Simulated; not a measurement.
# BaGeAg2Se4, HSE06: a self-consistent calculation at fixed positions

Program: an electronic-structure code (development build), plane waves with its own PAW datasets. The cell is a known structure type with other elements put in, at an estimated volume. It was generated, and needn't be a real material.

## Input

Lengths are in Å, energies in eV and positions fractional. Keys for the starting density, mixing and convergence are left out.

```yaml
crystal:
  lattice:
    - [-3.553337, 3.745102, 4.163638]
    - [3.553337, -3.745102, 4.163638]
    - [3.553337, 3.745102, -4.163638]
  atoms:
    - { symbol: Ba, position: [0.0, 0.0, 0.0] }
    - { symbol: Ge, position: [0.5, 0.5, 0.0] }
    - { symbol: Ag, position: [0.69269, 0.19269, 0.5] }
    - { symbol: Ag, position: [0.30731, 0.80731, 0.5] }
    - { symbol: Se, position: [0.52386, 0.53313, 0.40103] }
    - { symbol: Se, position: [0.1321, 0.12283, 0.59897] }
    - { symbol: Se, position: [0.47614, 0.87717, 0.00927] }
    - { symbol: Se, position: [0.8679, 0.46687, 0.99073] }
kpoints:
  mp_grid: { grid: [2, 2, 2], shift: [0, 0, 0] }
magnetization:
  spin_polarized: false
scf:
  occupations: { method: gaussian, width: 0.0182 }
hamiltonian:
  pseudopotentials: { kind: paw }
  xc: hse06
basis:
  ecutwfc: 420
```

## Result

The hybrid ran on the mesh above. Its free energy and density were then corrected to a 3×4×4 mesh, by adding the change that a PBE run showed between the two meshes.

- Free energy: -47326.0580 eV per cell, -5915.7572 eV per atom (its zero depends on the PAW datasets)
- Valence electrons: 126
- k-points at the start of the run: 5
- Spin: not polarised

Electrons near each atom are the smooth valence density's integral over a sphere (radii in Å: Ba 1.40, Ge 1.40, Ag 1.40, Se 1.40). The spheres may overlap, only waves up to 11 Å⁻¹ are summed, and the values aren't ionic charges.

| Atom | Electrons |
|---|---|
| Ba 1 | 7.28 |
| Ge 2 | 12.74 |
| Ag 3 | 18.03 |
| Ag 4 | 18.03 |
| Se 5 | 15.03 |
| Se 6 | 15.03 |
| Se 7 | 15.03 |
| Se 8 | 15.03 |

Long-wave Fourier components of the smooth valence density, as its integral over the cell times exp(-iG·r), in electrons:

| h k l | d, Å | Re | Im |
|---|---|---|---|
| 0 1 -1 | 5.569 | -25.9 | 0.00 |
| 1 0 0 | 5.569 | -25.9 | 0.00 |
| 0 1 0 | 5.406 | -0.97 | 0.00 |
| 1 0 -1 | 5.406 | -0.97 | 0.00 |
| 0 0 1 | 5.155 | -9.18 | 0.00 |
| 1 -1 0 | 5.155 | -9.18 | 0.00 |
| 1 1 -1 | 4.164 | -35.1 | 0.00 |
| 1 -1 1 | 3.745 | 5.96 | 0.00 |
| 1 -1 -1 | 3.553 | 2.32 | 0.00 |
| 0 2 -1 | 3.239 | 31.5 | 34.4 |
| 1 1 0 | 3.239 | 31.5 | -34.4 |
| 1 1 -2 | 3.239 | 31.5 | -34.4 |
| 2 0 -1 | 3.239 | 31.5 | 34.4 |
| 0 1 -2 | 3.079 | 7.51 | 23.7 |

This state isn't known to be the ground state.
